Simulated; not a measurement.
# K2SnF6, r2SCAN: a self-consistent calculation at fixed positions

Program: an electronic-structure code (development build), plane waves with its own PAW datasets. The cell is a known structure type with other elements put in, at an estimated volume. It was generated, and needn't be a real material.

## Input

Lengths are in Å, energies in eV and positions fractional. Keys for the starting density, mixing and convergence are left out.

```yaml
crystal:
  lattice:
    - [2.830839, 4.903154, 0.0]
    - [-2.830839, 4.903154, 0.0]
    - [0.0, 0.0, 4.684485]
  atoms:
    - { symbol: K, position: [0.3333, 0.3334, 0.7] }
    - { symbol: K, position: [0.6667, 0.6666, 0.3] }
    - { symbol: Sn, position: [0.0, 0.0, 0.0] }
    - { symbol: F, position: [0.148, 0.704, 0.22] }
    - { symbol: F, position: [0.148, 0.148, 0.22] }
    - { symbol: F, position: [0.704, 0.148, 0.22] }
    - { symbol: F, position: [0.852, 0.296, 0.78] }
    - { symbol: F, position: [0.296, 0.852, 0.78] }
    - { symbol: F, position: [0.852, 0.852, 0.78] }
kpoints:
  mp_grid: { grid: [4, 4, 4], shift: [0.0, 0.0, 0.0] }
magnetization:
  spin_polarized: false
scf:
  occupations: { method: tetrahedron }
  lower_state_search: "off"
hamiltonian:
  pseudopotentials: { kind: paw }
  xc: r2scan
basis:
  ecutwfc: 500
```

## Result

- Free energy: -13988.0944 eV per cell, -1554.2327 eV per atom (its zero depends on the PAW datasets)
- Valence electrons: 74
- k-points at the start of the run: 24
- Spin: not polarised

Electrons near each atom are the smooth valence density's integral over a sphere (radii in Å: K 1.40, Sn 1.40, F 0.96). The spheres may overlap, only waves up to 11 Å⁻¹ are summed, and the values aren't ionic charges.

| Atom | Electrons |
|---|---|
| K 1 | 7.81 |
| K 2 | 7.81 |
| Sn 3 | 15.37 |
| F 4 | 6.89 |
| F 5 | 6.89 |
| F 6 | 6.89 |
| F 7 | 6.89 |
| F 8 | 6.89 |
| F 9 | 6.89 |

Long-wave Fourier components of the smooth valence density, as its integral over the cell times exp(-iG·r), in electrons:

| h k l | d, Å | Re | Im |
|---|---|---|---|
| 0 1 0 | 4.903 | 15.7 | 0.00 |
| 1 0 0 | 4.903 | 15.7 | 0.00 |
| 1 1 0 | 4.903 | 15.7 | 0.00 |
| 0 0 1 | 4.684 | 13.6 | 0.00 |
| 0 1 1 | 3.387 | 14.2 | 0.00 |
| 0 1 -1 | 3.387 | 10.8 | 0.00 |
| 1 0 1 | 3.387 | 14.2 | 0.00 |
| 1 0 -1 | 3.387 | 10.8 | 0.00 |
| 1 1 1 | 3.387 | 10.8 | 0.00 |
| 1 1 -1 | 3.387 | 14.2 | 0.00 |
| 1 -1 0 | 2.831 | 7.83 | 0.00 |
| 1 2 0 | 2.831 | 7.83 | 0.00 |
| 2 1 0 | 2.831 | 7.83 | 0.00 |
| 0 2 0 | 2.452 | -11.0 | 0.00 |

This state isn't known to be the ground state.
